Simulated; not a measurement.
# TmRu4, a composed functional: a self-consistent calculation at fixed positions

Program: an electronic-structure code (development build), plane waves with its own PAW datasets. The cell is a crystal's, with a point defect. It was generated, and needn't be a real material.

## Input

Lengths are in Å, energies in eV and positions fractional. Keys for the starting density, mixing and convergence are left out.

```yaml
crystal:
  lattice:
    - [3.820097, -0.014215, -0.013785]
    - [1.938, -7.384518, -0.016086]
    - [0.013314, -0.004516, -3.700346]
  atoms:
    - { symbol: Tm, position: [0.908114, 0.2091, 0.259355] }
    - { symbol: Ru, position: [0.742399, 0.510128, 0.747692] }
    - { symbol: Ru, position: [0.257118, 0.49429, 0.227171] }
    - { symbol: Ru, position: [0.442749, 0.10518, 0.753791] }
    - { symbol: Ru, position: [0.541593, 0.892799, 0.254169] }
kpoints:
  mp_grid: { grid: [5, 3, 5], shift: [0.0, 0.0, 0.5] }
magnetization:
  spin_polarized: false
scf:
  occupations: { method: gaussian, width: 0.2465 }
  lower_state_search: standard
hamiltonian:
  pseudopotentials: { kind: paw }
  xc: { exchange: r2scan, correlation: pbesol }
basis:
  ecutwfc: 500
```

## Result

- Free energy: -36520.4007 eV per cell, -7304.0801 eV per atom (its zero depends on the PAW datasets)
- Energy extrapolated to zero smearing: -36520.1994 eV per cell
- Valence electrons: 87
- k-points at the start of the run: 38
- Spin: not polarised

Electrons near each atom are the smooth valence density's integral over a sphere (radii in Å: Tm 1.40, Ru 1.40). The spheres may overlap, only waves up to 11 Å⁻¹ are summed, and the values aren't ionic charges.

| Atom | Electrons |
|---|---|
| Tm 1 | 21.21 |
| Ru 2 | 14.96 |
| Ru 3 | 14.97 |
| Ru 4 | 15.28 |
| Ru 5 | 14.93 |

Long-wave Fourier components of the smooth valence density, as its integral over the cell times exp(-iG·r), in electrons:

| h k l | d, Å | Re | Im |
|---|---|---|---|
| 0 1 0 | 7.377 | -0.79 | -20.0 |
| 1 1 0 | 3.705 | -8.21 | -12.9 |
| 0 0 1 | 3.700 | 0.41 | -17.3 |
| 1 0 0 | 3.691 | -7.78 | 8.43 |
| 0 2 0 | 3.689 | 12.6 | -9.07 |
| 0 1 1 | 3.311 | -5.82 | -3.61 |
| 0 1 -1 | 3.304 | 2.57 | 4.73 |
| 1 2 0 | 3.028 | -16.5 | -14.6 |
| 1 -1 0 | 3.006 | -14.0 | 14.4 |
| 1 1 1 | 2.628 | 0.58 | -9.11 |
| 1 0 1 | 2.622 | -4.44 | -13.7 |
| 0 2 1 | 2.615 | 12.7 | 12.8 |
| 0 2 -1 | 2.609 | -9.02 | -12.6 |
| 1 1 -1 | 2.608 | -1.77 | 13.1 |

This state isn't known to be the ground state.
